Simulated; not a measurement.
# AlF6, a composed functional: a self-consistent calculation at fixed positions

Program: an electronic-structure code (development build), plane waves with its own PAW datasets. The system is an isolated atom, molecule or cluster in a periodic box.

## Input

Lengths are in Å, energies in eV and positions fractional. Keys for the starting density, mixing and convergence are left out.

```yaml
crystal:
  lattice:
    - [11.424616, 0.0, 0.0]
    - [0.0, 11.424616, 0.0]
    - [0.0, 0.0, 11.424616]
  atoms:
    - { symbol: Al, position: [0.5, 0.5, 0.5], spin: 1.0 }
    - { symbol: F, position: [0.640936136, 0.5, 0.5] }
    - { symbol: F, position: [0.5, 0.640936136, 0.5] }
    - { symbol: F, position: [0.359063864, 0.5, 0.5] }
    - { symbol: F, position: [0.5, 0.359063864, 0.5] }
    - { symbol: F, position: [0.5, 0.5, 0.640936136] }
    - { symbol: F, position: [0.5, 0.5, 0.359063864] }
kpoints:
  mp_grid: { grid: [1, 1, 1], shift: [0.0, 0.0, 0.0] }
magnetization:
  spin_polarized: true
scf:
  occupations: { method: fermi_dirac }
hamiltonian:
  pseudopotentials: { kind: paw }
  xc: { exchange: r2scan, correlation: pbesol }
basis:
  ecutwfc: 500
```

## Result

- Free energy: -5402.4553 eV per cell, -771.7793 eV per atom (its zero depends on the PAW datasets)
- Energy extrapolated to zero smearing: -5402.4411 eV per cell
- Valence electrons: 45
- k-points at the start of the run: 1 (the crystal's symmetry wasn't imposed)
- Spin: collinear
- Total spin moment of the cell: about 3.0 μB

Electrons near each atom are the smooth valence density's integral over a sphere (radii in Å: Al 1.40, F 0.96). The spheres may overlap, only waves up to 11 Å⁻¹ are summed, and the values aren't ionic charges. The spin moments are the program's own, from other spheres that don't overlap.

| Atom | Electrons | Spin moment, μB |
|---|---|---|
| Al 1 | 9.76 | -0.01 |
| F 2 | 6.65 | 0.45 |
| F 3 | 6.65 | 0.45 |
| F 4 | 6.65 | 0.45 |
| F 5 | 6.65 | 0.45 |
| F 6 | 6.65 | 0.45 |
| F 7 | 6.65 | 0.45 |

Long-wave Fourier components of the smooth valence density, as its integral over the cell times exp(-iG·r), in electrons:

| h k l | d, Å | Re | Im |
|---|---|---|---|
| 0 0 1 | 11.425 | -38.8 | 0.00 |
| 0 1 0 | 11.425 | -38.8 | 0.00 |
| 1 0 0 | 11.425 | -38.8 | 0.00 |
| 0 1 1 | 8.078 | 32.9 | 0.00 |
| 0 1 -1 | 8.078 | 32.9 | 0.00 |
| 1 0 1 | 8.078 | 32.9 | 0.00 |
| 1 0 -1 | 8.078 | 32.9 | 0.00 |
| 1 1 0 | 8.078 | 32.9 | 0.00 |
| 1 -1 0 | 8.078 | 32.9 | 0.00 |
| 1 1 1 | 6.596 | -27.1 | 0.02 |
| 1 1 -1 | 6.596 | -27.1 | -0.02 |
| 1 -1 1 | 6.596 | -27.1 | -0.02 |
| 1 -1 -1 | 6.596 | -27.1 | 0.02 |
| 0 0 2 | 5.712 | 25.2 | 0.00 |

This state isn't known to be the ground state.
